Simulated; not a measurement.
# GdAs2, a composed functional: a self-consistent calculation at fixed positions

Program: an electronic-structure code (development build), plane waves with its own PAW datasets. The cell is a crystal's, with a point defect. It was generated, and needn't be a real material.

## Input

Lengths are in Å, energies in eV and positions fractional. Keys for the starting density, mixing and convergence are left out.

```yaml
crystal:
  lattice:
    - [-2.853953, 0.074774, 2.974552]
    - [2.861693, 0.040593, 2.982293]
    - [-0.034181, 5.806913, 0.115366]
  atoms:
    - { symbol: Gd, position: [0.500733, 0.491761, 0.501476], spin: 7.0 }
    - { symbol: As, position: [0.986521, 0.001854, 0.496031] }
    - { symbol: As, position: [0.505269, 0.50087, 0.990555] }
kpoints:
  mp_grid: { grid: [3, 3, 2], shift: [0, 0, 0] }
magnetization:
  spin_polarized: true
scf:
  occupations: { method: fermi_dirac, width: 0.0717 }
hamiltonian:
  pseudopotentials: { kind: paw }
  xc: { exchange: pbesol, correlation: pbesol, exx: { coeff: 0.173 } }
basis:
  ecutwfc: 420
```

## Result

The hybrid ran on the mesh above. Its free energy and density were then corrected to a 5×4×3 mesh, by adding the change that a PBEsol run showed between the two meshes.

- Free energy: -18893.4164 eV per cell, -6297.8055 eV per atom (its zero depends on the PAW datasets)
- Valence electrons: 48
- k-points at the start of the run: 10
- Spin: collinear
- Total spin moment of the cell: about 6.7 μB

Electrons near each atom are the smooth valence density's integral over a sphere (radii in Å: Gd 1.40, As 1.40). The spheres may overlap, only waves up to 11 Å⁻¹ are summed, and the values aren't ionic charges. The spin moments are the program's own, from other spheres that don't overlap.

| Atom | Electrons | Spin moment, μB |
|---|---|---|
| Gd 1 | 15.65 | 6.96 |
| As 2 | 13.96 | -0.27 |
| As 3 | 13.64 | -0.18 |

Long-wave Fourier components of the smooth valence density, as the integral over the cell of the density times exp(-iG·r), in electrons:

| h k l | d, Å | Re | Im |
|---|---|---|---|
| 0 0 1 | 5.803 | -15.1 | 0.60 |
| 0 1 0 | 4.129 | -12.8 | -0.75 |
| 1 0 0 | 4.117 | -12.8 | 1.48 |
| 1 0 1 | 3.416 | -10.1 | -1.65 |
| 0 1 1 | 3.394 | -10.1 | -0.24 |
| 0 1 -1 | 3.335 | -10.1 | 1.78 |
| 1 0 -1 | 3.303 | -10.0 | 0.39 |
| 1 1 0 | 2.977 | 30.1 | 0.82 |
| 0 0 2 | 2.902 | 29.5 | 1.45 |
| 1 -1 0 | 2.858 | 29.2 | 0.11 |
| 1 1 1 | 2.692 | -9.34 | -1.06 |
| 1 1 -1 | 2.607 | -9.11 | -1.84 |
| 1 -1 1 | 2.576 | -8.80 | -0.20 |
| 1 -1 -1 | 2.552 | -8.79 | -1.00 |

This state isn't known to be the ground state. The atoms' spin moments are those before the correction to the finer mesh.
